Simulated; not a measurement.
# NbRu3, a composed functional: a self-consistent calculation at fixed positions

Program: an electronic-structure code (development build), plane waves with its own PAW datasets. The cell is a crystal's, with a point defect. It was generated, and needn't be a real material.

## Input

Lengths are in Å, energies in eV and positions fractional. Keys for the starting density, mixing and convergence are left out.

```yaml
crystal:
  lattice:
    - [3.884794, -0.00067, 0.004099]
    - [-0.00067, 3.873486, 0.000914]
    - [0.004099, 0.000914, 3.873863]
  atoms:
    - { symbol: Nb, position: [0.003684, 0.952207, 0.946005] }
    - { symbol: Ru, position: [0.979594, 0.497277, 0.48912] }
    - { symbol: Ru, position: [0.48706, 0.964966, 0.495024] }
    - { symbol: Ru, position: [0.465144, 0.512199, 0.959551] }
kpoints:
  mp_grid: { grid: [5, 5, 5], shift: [0.5, 0.5, 0.5] }
magnetization:
  spin_polarized: false
scf:
  occupations: { method: fermi_dirac, width: 0.032 }
  lower_state_search: "off"
hamiltonian:
  pseudopotentials: { kind: paw }
  xc: { exchange: r2scan, correlation: pbe }
basis:
  ecutwfc: 500
```

## Result

- Free energy: -22233.3537 eV per cell, -5558.3384 eV per atom (its zero depends on the PAW datasets)
- Energy extrapolated to zero smearing: -22233.3446 eV per cell
- Valence electrons: 61
- k-points at the start of the run: 63
- Spin: not polarised

Electrons near each atom are the smooth valence density's integral over a sphere (radii in Å: Nb 1.40, Ru 1.40). The spheres may overlap, only waves up to 11 Å⁻¹ are summed, and the values aren't ionic charges.

| Atom | Electrons |
|---|---|
| Nb 1 | 11.70 |
| Ru 2 | 15.45 |
| Ru 3 | 15.46 |
| Ru 4 | 15.49 |

Long-wave Fourier components of the smooth valence density, as its integral over the cell times exp(-iG·r), in electrons:

| h k l | d, Å | Re | Im |
|---|---|---|---|
| 1 0 0 | 3.885 | -2.87 | -2.22 |
| 0 0 1 | 3.874 | -3.94 | 4.69 |
| 0 1 0 | 3.873 | -3.74 | 5.85 |
| 1 0 1 | 2.746 | -2.00 | -2.89 |
| 1 -1 0 | 2.743 | -3.35 | 0.86 |
| 1 1 0 | 2.743 | -2.63 | -0.98 |
| 1 0 -1 | 2.740 | -3.18 | -1.97 |
| 0 1 1 | 2.740 | -3.63 | 0.67 |
| 0 1 -1 | 2.739 | -2.17 | 0.53 |
| 1 1 1 | 2.240 | 23.2 | 8.95 |
| 1 -1 1 | 2.240 | 23.9 | 4.14 |
| 1 -1 -1 | 2.238 | 23.9 | -3.33 |
| 1 1 -1 | 2.236 | 24.7 | 1.31 |
| 2 0 0 | 1.942 | 19.0 | 4.42 |

This state isn't known to be the ground state.
